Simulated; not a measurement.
# Zr4O8, r2SCAN: a self-consistent calculation at fixed positions

Program: an electronic-structure code (development build), plane waves with its own PAW datasets. The cell matches entry 2300203 of the Crystallography Open Database, at 0.993 times its volume per atom.

## Input

Lengths are in Å, energies in eV and positions fractional. Keys for the starting density, mixing and convergence are left out.

```yaml
crystal:
  lattice:
    - [5.20071077, 0.0, 0.0]
    - [0.0, 4.9552907, 0.0]
    - [-0.93586855, 0.0, 5.22226983]
  atoms:
    - { symbol: Zr, position: [0.2758, 0.0411, 0.2082] }
    - { symbol: Zr, position: [0.7242, 0.5411, 0.2918] }
    - { symbol: Zr, position: [0.7242, 0.9589, 0.7918] }
    - { symbol: Zr, position: [0.2758, 0.4589, 0.7082] }
    - { symbol: O, position: [0.0703, 0.3359, 0.3406] }
    - { symbol: O, position: [0.9297, 0.8359, 0.1594] }
    - { symbol: O, position: [0.9297, 0.6641, 0.6594] }
    - { symbol: O, position: [0.0703, 0.1641, 0.8406] }
    - { symbol: O, position: [0.4423, 0.7549, 0.4789] }
    - { symbol: O, position: [0.5577, 0.2549, 0.0211] }
    - { symbol: O, position: [0.5577, 0.2451, 0.5211] }
    - { symbol: O, position: [0.4423, 0.7451, 0.9789] }
kpoints:
  mp_grid: { grid: [4, 4, 4], shift: [0.5, 0.0, 0.5] }
magnetization:
  spin_polarized: false
scf:
  occupations: { method: cold, width: 0.1792 }
  lower_state_search: "off"
hamiltonian:
  pseudopotentials: { kind: paw }
  xc: r2scan
basis:
  ecutwfc: 500
```

## Result

- Free energy: -21352.3762 eV per cell, -1779.3647 eV per atom (its zero depends on the PAW datasets)
- Energy extrapolated to zero smearing: -21352.3762 eV per cell
- Valence electrons: 96
- k-points at the start of the run: 24
- Spin: not polarised

Electrons near each atom are the smooth valence density's integral over a sphere (radii in Å: Zr 1.40, O 0.95). The spheres may overlap, only waves up to 11 Å⁻¹ are summed, and the values aren't ionic charges.

| Atom | Electrons |
|---|---|
| Zr 1 | 10.44 |
| Zr 2 | 10.44 |
| Zr 3 | 10.44 |
| Zr 4 | 10.44 |
| O 5 | 5.87 |
| O 6 | 5.87 |
| O 7 | 5.87 |
| O 8 | 5.87 |
| O 9 | 5.86 |
| O 10 | 5.86 |
| O 11 | 5.86 |
| O 12 | 5.86 |

Long-wave Fourier components of the smooth valence density, as its integral over the cell times exp(-iG·r), in electrons:

| h k l | d, Å | Re | Im |
|---|---|---|---|
| 1 0 0 | 5.119 | -6.29 | 0.00 |
| 0 1 1 | 3.595 | 12.0 | 0.00 |
| 0 1 -1 | 3.595 | 12.0 | 0.00 |
| 1 1 0 | 3.560 | -7.21 | 0.00 |
| 1 -1 0 | 3.560 | 7.21 | 0.00 |
| 1 1 -1 | 3.126 | 23.3 | 0.00 |
| 1 -1 -1 | 3.126 | 23.3 | 0.00 |
| 1 1 1 | 2.787 | -12.6 | 0.00 |
| 1 -1 1 | 2.787 | -12.6 | 0.00 |
| 0 0 2 | 2.611 | -8.11 | 0.00 |
| 2 0 0 | 2.560 | 4.37 | 0.00 |
| 1 0 -2 | 2.512 | -16.4 | 0.00 |
| 0 2 0 | 2.478 | -7.33 | 0.00 |
| 0 1 2 | 2.310 | 5.53 | 0.00 |

This state isn't known to be the ground state.
